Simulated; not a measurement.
# Ce2Pt2Ge4, PBE: a self-consistent calculation at fixed positions

Program: an electronic-structure code (development build), plane waves with its own PAW datasets. The cell is a known structure type with other elements put in, then strained and with its atoms displaced. It was generated, and needn't be a real material.

## Input

Lengths are in Å, energies in eV and positions fractional. Keys for the starting density, mixing and convergence are left out.

```yaml
crystal:
  lattice:
    - [4.408209, 0.105261, -0.010206]
    - [1.99891, -8.358858, 0.003975]
    - [0.010087, 0.004602, -4.313016]
  atoms:
    - { symbol: Ce, position: [0.128511, 0.803472, 0.711116] }
    - { symbol: Ce, position: [0.881304, 0.229718, 0.284659] }
    - { symbol: Pt, position: [0.308834, 0.362097, 0.750283] }
    - { symbol: Pt, position: [0.672792, 0.636012, 0.270476] }
    - { symbol: Ge, position: [0.774923, 0.489527, 0.788585] }
    - { symbol: Ge, position: [0.287593, 0.483746, 0.297298] }
    - { symbol: Ge, position: [0.471581, 0.087462, 0.724474] }
    - { symbol: Ge, position: [0.5292, 0.912595, 0.260809] }
kpoints:
  mp_grid: { grid: [4, 2, 4], shift: [0.0, 0.5, 0.0] }
magnetization:
  spin_polarized: false
scf:
  occupations: { method: fermi_dirac }
  lower_state_search: "off"
hamiltonian:
  pseudopotentials: { kind: paw }
  xc: pbe
basis:
  ecutwfc: 420
```

## Result

- Free energy: -55382.3382 eV per cell, -6922.7923 eV per atom (its zero depends on the PAW datasets)
- Energy extrapolated to zero smearing: -55382.1257 eV per cell
- Valence electrons: 116
- k-points at the start of the run: 16
- Spin: not polarised

Electrons near each atom are the smooth valence density's integral over a sphere (radii in Å: Ce 1.40, Pt 1.40, Ge 1.40). The spheres may overlap, only waves up to 11 Å⁻¹ are summed, and the values aren't ionic charges.

| Atom | Electrons |
|---|---|
| Ce 1 | 9.29 |
| Ce 2 | 9.37 |
| Pt 3 | 17.54 |
| Pt 4 | 17.35 |
| Ge 5 | 13.41 |
| Ge 6 | 13.62 |
| Ge 7 | 13.22 |
| Ge 8 | 13.21 |

Long-wave Fourier components of the smooth valence density, as its integral over the cell times exp(-iG·r), in electrons:

| h k l | d, Å | Re | Im |
|---|---|---|---|
| 0 1 0 | 8.404 | -20.9 | -2.84 |
| 0 0 1 | 4.313 | -8.37 | 0.09 |
| 1 0 0 | 4.312 | -24.6 | -0.73 |
| 1 1 0 | 4.211 | -20.3 | -2.41 |
| 0 2 0 | 4.202 | 16.1 | 6.37 |
| 0 1 -1 | 3.840 | -19.9 | -1.75 |
| 0 1 1 | 3.834 | 17.5 | 0.35 |
| 1 -1 0 | 3.547 | 3.22 | 0.51 |
| 1 2 0 | 3.384 | 7.06 | 2.48 |
| 1 0 1 | 3.057 | 13.7 | 8.82 |
| 1 0 -1 | 3.042 | -8.90 | -0.50 |
| 1 1 1 | 3.019 | -12.5 | -6.68 |
| 0 2 -1 | 3.013 | 8.06 | 0.68 |
| 1 1 -1 | 3.007 | 12.8 | -1.28 |

This state isn't known to be the ground state.
